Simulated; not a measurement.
# ITmO4In2, r2SCAN: a self-consistent calculation at fixed positions

Program: an electronic-structure code (development build), plane waves with its own PAW datasets. The cell is a known structure type with other elements put in, then strained and with its atoms displaced. It was generated, and needn't be a real material.

## Input

Lengths are in Å, energies in eV and positions fractional. Keys for the starting density, mixing and convergence are left out.

```yaml
crystal:
  lattice:
    - [3.744079, 0.003562, -0.006443]
    - [0.003562, 3.725968, 0.067607]
    - [-0.015851, 0.166337, 8.8413]
  atoms:
    - { symbol: I, position: [0.027257, 0.981318, 0.504163] }
    - { symbol: Tm, position: [0.018045, 0.006291, 0.998458] }
    - { symbol: O, position: [0.492868, 0.055154, 0.843671] }
    - { symbol: O, position: [0.956596, 0.473869, 0.859189] }
    - { symbol: O, position: [0.536145, 0.90502, 0.143777] }
    - { symbol: O, position: [0.009667, 0.521225, 0.154902] }
    - { symbol: In, position: [0.464919, 0.536502, 0.745129] }
    - { symbol: In, position: [0.493998, 0.496228, 0.264148] }
kpoints:
  mp_grid: { grid: [5, 5, 2], shift: [0.0, 0.5, 0.0] }
magnetization:
  spin_polarized: false
scf:
  occupations: { method: fermi_dirac, width: 0.0147 }
  lower_state_search: standard
hamiltonian:
  pseudopotentials: { kind: paw }
  xc: r2scan
basis:
  ecutwfc: 500
```

## Result

- Free energy: -33950.0173 eV per cell, -4243.7522 eV per atom (its zero depends on the PAW datasets)
- Energy extrapolated to zero smearing: -33950.0129 eV per cell
- Valence electrons: 90
- k-points at the start of the run: 26
- Spin: not polarised

Electrons near each atom are the smooth valence density's integral over a sphere (radii in Å: I 1.40, Tm 1.40, O 0.95, In 1.40). The spheres may overlap, only waves up to 11 Å⁻¹ are summed, and the values aren't ionic charges.

| Atom | Electrons |
|---|---|
| I 1 | 15.13 |
| Tm 2 | 21.10 |
| O 3 | 5.79 |
| O 4 | 5.78 |
| O 5 | 5.82 |
| O 6 | 5.75 |
| In 7 | 11.67 |
| In 8 | 11.87 |

Long-wave Fourier components of the smooth valence density, as its integral over the cell times exp(-iG·r), in electrons:

| h k l | d, Å | Re | Im |
|---|---|---|---|
| 0 0 1 | 8.837 | 18.4 | 0.62 |
| 0 0 2 | 4.418 | 6.15 | 0.80 |
| 1 0 0 | 3.744 | 11.8 | -4.32 |
| 0 1 0 | 3.724 | 11.0 | 3.47 |
| 0 1 1 | 3.478 | 8.58 | 0.17 |
| 1 0 -1 | 3.452 | 5.40 | 1.43 |
| 1 0 1 | 3.443 | 8.12 | 1.27 |
| 0 1 -1 | 3.387 | 3.39 | -2.93 |
| 0 0 3 | 2.946 | -8.74 | 1.09 |
| 0 1 2 | 2.901 | 44.7 | -2.02 |
| 1 0 -2 | 2.861 | 39.5 | -0.99 |
| 1 0 2 | 2.851 | 38.6 | -2.67 |
| 0 1 -2 | 2.797 | 33.1 | 0.01 |
| 1 1 0 | 2.643 | 20.9 | -3.58 |

This state isn't known to be the ground state.
